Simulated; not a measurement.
# Pd3Dy3Pb3, r2SCAN: a self-consistent calculation at fixed positions

Program: an electronic-structure code (development build), plane waves with its own PAW datasets. The cell is a known structure type with other elements put in, then strained and with its atoms displaced. It was generated, and needn't be a real material.

## Input

Lengths are in Å, energies in eV and positions fractional. Keys for the starting density, mixing and convergence are left out.

```yaml
crystal:
  lattice:
    - [7.939602, -0.014575, -0.006972]
    - [-3.982424, 6.884191, -0.001223]
    - [-0.003451, -0.002691, 3.932055]
  atoms:
    - { symbol: Pd, position: [0.369258, 0.670591, 0.905239] }
    - { symbol: Pd, position: [0.637092, 0.344806, 0.018873] }
    - { symbol: Dy, position: [0.584023, 0.953782, 0.448339] }
    - { symbol: Dy, position: [0.401819, 0.422142, 0.499398] }
    - { symbol: Dy, position: [0.013209, 0.598057, 0.53172] }
    - { symbol: Pb, position: [0.300711, 0.045545, 0.085442] }
    - { symbol: Pb, position: [0.768917, 0.746287, 0.985549] }
    - { symbol: Pb, position: [0.972793, 0.268895, 0.009708] }
    - { symbol: Pd, position: [0.021086, 0.010047, 0.438499] }
kpoints:
  mp_grid: { grid: [3, 3, 5], shift: [0.0, 0.5, 0.5] }
magnetization:
  spin_polarized: false
scf:
  occupations: { method: gaussian, width: 0.0143 }
  lower_state_search: standard
hamiltonian:
  pseudopotentials: { kind: paw }
  xc: r2scan
basis:
  ecutwfc: 500
```

## Result

- Free energy: -88564.9455 eV per cell, -9840.5495 eV per atom (its zero depends on the PAW datasets)
- Energy extrapolated to zero smearing: -88564.9407 eV per cell
- Valence electrons: 156
- k-points at the start of the run: 23
- Spin: not polarised

Electrons near each atom are the smooth valence density's integral over a sphere (radii in Å: Pd 1.40, Dy 1.40, Pb 1.40). The spheres may overlap, only waves up to 11 Å⁻¹ are summed, and the values aren't ionic charges.

| Atom | Electrons |
|---|---|
| Pd 1 | 17.43 |
| Pd 2 | 17.39 |
| Dy 3 | 17.86 |
| Dy 4 | 17.88 |
| Dy 5 | 17.79 |
| Pb 6 | 12.27 |
| Pb 7 | 12.19 |
| Pb 8 | 12.13 |
| Pd 9 | 17.42 |

Long-wave Fourier components of the smooth valence density, as its integral over the cell times exp(-iG·r), in electrons:

| h k l | d, Å | Re | Im |
|---|---|---|---|
| 1 -1 0 | 6.887 | 5.22 | 2.62 |
| 0 1 0 | 6.877 | -3.97 | 3.49 |
| 1 0 0 | 6.865 | -8.24 | -1.97 |
| 1 -2 0 | 3.977 | 18.6 | 11.7 |
| 2 -1 0 | 3.970 | 7.22 | -12.6 |
| 1 1 0 | 3.964 | 7.49 | 5.30 |
| 0 0 1 | 3.932 | -3.81 | -5.52 |
| 2 -2 0 | 3.443 | 2.86 | -7.82 |
| 0 2 0 | 3.438 | 15.1 | 2.59 |
| 2 0 0 | 3.433 | 27.3 | 5.48 |
| 1 -1 -1 | 3.416 | 1.81 | -1.12 |
| 0 1 -1 | 3.416 | 3.10 | 10.4 |
| 1 0 -1 | 3.415 | -14.7 | 10.2 |
| 1 -1 1 | 3.413 | -13.8 | -11.3 |

This state isn't known to be the ground state.
